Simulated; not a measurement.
# Fe4Al2B4, PBE: a self-consistent calculation at fixed positions

Program: an electronic-structure code (development build), plane waves with its own PAW datasets. The cell is disordered. It was generated, and needn't be a real material.

## Input

Lengths are in Å, energies in eV and positions fractional. Keys for the starting density, mixing and convergence are left out.

```yaml
crystal:
  lattice:
    - [5.440008, 0.183714, 0.087645]
    - [-1.60153, 4.507999, 0.354822]
    - [-0.216044, 0.28157, 4.197723]
  atoms:
    - { symbol: Fe, position: [0.346237, 0.776334, 0.829559] }
    - { symbol: Fe, position: [0.952217, 0.392993, 0.618671] }
    - { symbol: Fe, position: [0.764898, 0.801013, 0.565346] }
    - { symbol: Fe, position: [0.476632, 0.332008, 0.880564] }
    - { symbol: Al, position: [0.12357, 0.138159, 0.261412] }
    - { symbol: Al, position: [0.544582, 0.155879, 0.41237] }
    - { symbol: B, position: [0.211173, 0.742246, 0.306741] }
    - { symbol: B, position: [0.954132, 0.654152, 0.991139] }
    - { symbol: B, position: [0.459133, 0.553373, 0.289756] }
    - { symbol: B, position: [0.725578, 0.044518, 0.965392] }
kpoints:
  mp_grid: { grid: [4, 4, 4], shift: [0.5, 0.0, 0.5] }
magnetization:
  spin_polarized: false
scf:
  occupations: { method: fermi_dirac }
  lower_state_search: "off"
hamiltonian:
  pseudopotentials: { kind: paw }
  xc: pbe
basis:
  ecutwfc: 420
```

## Result

- Free energy: -19616.5786 eV per cell, -1961.6579 eV per atom (its zero depends on the PAW datasets)
- Energy extrapolated to zero smearing: -19616.4034 eV per cell
- Valence electrons: 82
- k-points at the start of the run: 32
- Spin: not polarised

Electrons near each atom are the smooth valence density's integral over a sphere (radii in Å: Fe 1.40, Al 1.40, B 1.15). The spheres may overlap, only waves up to 11 Å⁻¹ are summed, and the values aren't ionic charges.

| Atom | Electrons |
|---|---|
| Fe 1 | 16.27 |
| Fe 2 | 16.13 |
| Fe 3 | 16.16 |
| Fe 4 | 16.19 |
| Al 5 | 2.68 |
| Al 6 | 3.11 |
| B 7 | 3.10 |
| B 8 | 2.65 |
| B 9 | 2.93 |
| B 10 | 2.74 |

Long-wave Fourier components of the smooth valence density, as its integral over the cell times exp(-iG·r), in electrons:

| h k l | d, Å | Re | Im |
|---|---|---|---|
| 1 0 0 | 5.191 | -7.52 | 3.91 |
| 0 1 0 | 4.523 | -10.3 | 7.57 |
| 0 0 1 | 4.162 | -4.38 | 29.8 |
| 1 -1 0 | 4.066 | -4.73 | 2.90 |
| 0 1 1 | 3.322 | -1.09 | -12.4 |
| 1 0 1 | 3.270 | -19.4 | -22.0 |
| 1 0 -1 | 3.225 | -19.5 | -12.4 |
| 1 -1 -1 | 3.108 | -0.85 | -2.20 |
| 1 1 0 | 2.995 | -2.94 | 0.32 |
| 0 1 -1 | 2.856 | 2.01 | -0.41 |
| 1 -1 1 | 2.743 | -4.32 | -16.0 |
| 2 -1 0 | 2.614 | -12.2 | 22.3 |
| 2 0 0 | 2.596 | 4.75 | 20.5 |
| 1 1 1 | 2.566 | 21.9 | 6.84 |

This state isn't known to be the ground state.
